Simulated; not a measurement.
# MnRu2Sn, a composed functional: a self-consistent calculation at fixed positions

Program: an electronic-structure code (development build), plane waves with its own PAW datasets. The cell is a known structure type with other elements put in, at an estimated volume. It was generated, and needn't be a real material.

## Input

Lengths are in Å, energies in eV and positions fractional. Keys for the starting density, mixing and convergence are left out.

```yaml
crystal:
  lattice:
    - [0.0, 3.11702, 3.11702]
    - [3.11702, 0.0, 3.11702]
    - [3.11702, 3.11702, 0.0]
  atoms:
    - { symbol: Mn, position: [0.0, 0.0, 0.0], spin: 4.5 }
    - { symbol: Ru, position: [0.25, 0.25, 0.25], spin: 2.0 }
    - { symbol: Ru, position: [0.75, 0.75, 0.75], spin: 2.0 }
    - { symbol: Sn, position: [0.5, 0.5, 0.5] }
kpoints:
  mp_grid: { grid: [3, 3, 3], shift: [0, 0, 0] }
magnetization:
  spin_polarized: true
scf:
  occupations: { method: fermi_dirac }
hamiltonian:
  pseudopotentials: { kind: paw }
  xc:
    exchange: pbe
    correlation: pbe
    exx: [{ coeff: 0.22, omega: 1.126 }, { coeff: 0.051 }]
basis:
  ecutwfc: 420
```

## Result

The hybrid ran on the mesh above. Its free energy and density were then corrected to a 5×5×5 mesh, by adding the change that a PBE run showed between the two meshes.

- Free energy: -21686.8651 eV per cell, -5421.7163 eV per atom (its zero depends on the PAW datasets)
- Valence electrons: 61
- k-points at the start of the run: 4
- Spin: collinear
- Total spin moment of the cell: about 3.1 μB

Electrons near each atom are the smooth valence density's integral over a sphere (radii in Å: Mn 1.40, Ru 1.40, Sn 1.40). The spheres may overlap, only waves up to 11 Å⁻¹ are summed, and the values aren't ionic charges. The spin moments are the program's own, from other spheres that don't overlap.

| Atom | Electrons | Spin moment, μB |
|---|---|---|
| Mn 1 | 14.43 | 3.69 |
| Ru 2 | 15.24 | -0.20 |
| Ru 3 | 15.24 | -0.20 |
| Sn 4 | 12.63 | -0.01 |

Long-wave Fourier components of the smooth valence density, as its integral over the cell times exp(-iG·r), in electrons:

| h k l | d, Å | Re | Im |
|---|---|---|---|
| 0 0 1 | 3.599 | 2.05 | 0.00 |
| 0 1 0 | 3.599 | 2.05 | 0.00 |
| 1 0 0 | 3.599 | 2.05 | 0.00 |
| 1 1 1 | 3.599 | 2.05 | 0.00 |
| 0 1 1 | 3.117 | -1.01 | 0.00 |
| 1 0 1 | 3.117 | -1.01 | 0.00 |
| 1 1 0 | 3.117 | -1.01 | 0.00 |
| 0 1 -1 | 2.204 | 27.5 | 0.00 |
| 1 0 -1 | 2.204 | 27.5 | 0.00 |
| 1 1 2 | 2.204 | 27.5 | 0.00 |
| 1 2 1 | 2.204 | 27.5 | 0.00 |
| 1 -1 0 | 2.204 | 27.5 | 0.00 |
| 2 1 1 | 2.204 | 27.5 | 0.00 |
| 1 1 -1 | 1.880 | 2.23 | 0.00 |

This state isn't known to be the ground state.
